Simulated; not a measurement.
# Yb2Sb2, PBE: a self-consistent calculation at fixed positions

Program: an electronic-structure code (development build), plane waves with its own PAW datasets. The cell is strained, with displaced atoms. It was generated, and needn't be a real material.

## Input

Lengths are in Å, energies in eV and positions fractional. Keys for the starting density, mixing and convergence are left out.

```yaml
crystal:
  lattice:
    - [-2.890966, -0.00291, 2.891379]
    - [2.888461, -0.001392, 2.888874]
    - [0.001518, 5.776473, -0.004302]
  atoms:
    - { symbol: Yb, position: [0.016308, 0.972027, 0.007256] }
    - { symbol: Yb, position: [0.521877, 0.487288, 0.51832] }
    - { symbol: Sb, position: [0.004819, 0.009964, 0.513575] }
    - { symbol: Sb, position: [0.491566, 0.471176, 0.996079] }
kpoints:
  mp_grid: { grid: [5, 5, 3], shift: [0.0, 0.0, 0.5] }
magnetization:
  spin_polarized: false
scf:
  occupations: { method: cold, width: 0.0781 }
  lower_state_search: "off"
hamiltonian:
  pseudopotentials: { kind: paw }
  xc: pbe
basis:
  ecutwfc: 420
```

## Result

- Free energy: -40561.1219 eV per cell, -10140.2805 eV per atom (its zero depends on the PAW datasets)
- Energy extrapolated to zero smearing: -40561.1182 eV per cell
- Valence electrons: 78
- k-points at the start of the run: 38
- Spin: not polarised

Electrons near each atom are the smooth valence density's integral over a sphere (radii in Å: Yb 1.40, Sb 1.40). The spheres may overlap, only waves up to 11 Å⁻¹ are summed, and the values aren't ionic charges.

| Atom | Electrons |
|---|---|
| Yb 1 | 22.23 |
| Yb 2 | 22.24 |
| Sb 3 | 13.43 |
| Sb 4 | 13.44 |

Long-wave Fourier components of the smooth valence density, as its integral over the cell times exp(-iG·r), in electrons:

| h k l | d, Å | Re | Im |
|---|---|---|---|
| 0 0 1 | 5.777 | 0.16 | 2.89 |
| 1 0 0 | 4.089 | 0.09 | -0.26 |
| 0 1 0 | 4.085 | -0.07 | -0.88 |
| 1 0 -1 | 3.340 | 15.4 | -2.20 |
| 0 1 -1 | 3.337 | 14.8 | 5.48 |
| 1 0 1 | 3.335 | 14.7 | -6.58 |
| 0 1 1 | 3.334 | 15.6 | 1.10 |
| 1 1 0 | 2.890 | 48.9 | 1.46 |
| 1 -1 0 | 2.890 | 48.2 | -8.66 |
| 0 0 2 | 2.888 | 48.7 | -6.14 |
| 1 1 -1 | 2.586 | -0.25 | 2.56 |
| 1 -1 -1 | 2.585 | -0.36 | -4.02 |
| 1 -1 1 | 2.584 | 0.02 | -0.25 |
| 1 1 1 | 2.583 | 0.08 | 6.34 |

This state isn't known to be the ground state.
